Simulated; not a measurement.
# O6Cr2, a composed functional: a self-consistent calculation at fixed positions

Program: an electronic-structure code (development build), plane waves with its own PAW datasets. The cell is strained, with displaced atoms. It was generated, and needn't be a real material.

## Input

Lengths are in Å, energies in eV and positions fractional. Keys for the starting density, mixing and convergence are left out.

```yaml
crystal:
  lattice:
    - [4.769721, -0.061564, 0.011969]
    - [2.439862, -4.46987, 0.02084]
    - [-0.014353, 0.019941, -5.706828]
  atoms:
    - { symbol: O, position: [0.705331, 0.287433, 0.748564] }
    - { symbol: O, position: [0.946029, 0.751059, 0.258535] }
    - { symbol: O, position: [0.584376, 0.961782, 0.999527] }
    - { symbol: O, position: [0.643446, 0.977566, 0.552262] }
    - { symbol: O, position: [0.331488, 0.55905, 0.725649] }
    - { symbol: O, position: [0.884986, 0.430412, 0.219495] }
    - { symbol: Cr, position: [0.40322, 0.189725, 0.769932] }
    - { symbol: Cr, position: [0.557483, 0.835535, 0.238336] }
kpoints:
  mp_grid: { grid: [4, 4, 3], shift: [0.5, 0.5, 0.0] }
magnetization:
  spin_polarized: false
scf:
  occupations: { method: fermi_dirac }
  lower_state_search: "off"
hamiltonian:
  pseudopotentials: { kind: paw }
  xc: { exchange: r2scan, correlation: pbe }
total_charge: -1
basis:
  ecutwfc: 500
```

## Result

- Free energy: -10155.9784 eV per cell, -1269.4973 eV per atom (its zero depends on the PAW datasets)
- Energy extrapolated to zero smearing: -10155.8444 eV per cell
- Valence electrons: 65
- k-points at the start of the run: 24
- Spin: not polarised

Electrons near each atom are the smooth valence density's integral over a sphere (radii in Å: O 0.95, Cr 1.40). The spheres may overlap, only waves up to 11 Å⁻¹ are summed, and the values aren't ionic charges.

| Atom | Electrons |
|---|---|
| O 1 | 5.62 |
| O 2 | 5.62 |
| O 3 | 6.08 |
| O 4 | 5.76 |
| O 5 | 5.60 |
| O 6 | 5.52 |
| Cr 7 | 15.92 |
| Cr 8 | 15.62 |

Long-wave Fourier components of the smooth valence density, as its integral over the cell times exp(-iG·r), in electrons:

| h k l | d, Å | Re | Im |
|---|---|---|---|
| 0 0 1 | 5.707 | 2.49 | 1.76 |
| 0 1 0 | 4.438 | 9.32 | 1.04 |
| 1 1 0 | 4.246 | -21.2 | 8.11 |
| 1 0 0 | 4.157 | -22.0 | 10.2 |
| 0 1 -1 | 3.515 | -22.6 | 0.25 |
| 0 1 1 | 3.492 | 24.1 | -1.98 |
| 1 1 -1 | 3.419 | 11.9 | -13.3 |
| 1 1 1 | 3.394 | -19.4 | 7.03 |
| 1 0 -1 | 3.362 | -14.3 | 10.9 |
| 1 0 1 | 3.358 | 9.84 | -11.9 |
| 0 0 2 | 2.853 | -26.0 | -4.21 |
| 1 2 0 | 2.543 | -12.8 | 0.06 |
| 1 -1 0 | 2.486 | -9.83 | 3.44 |
| 0 1 -2 | 2.408 | 4.33 | 1.64 |

This state isn't known to be the ground state.
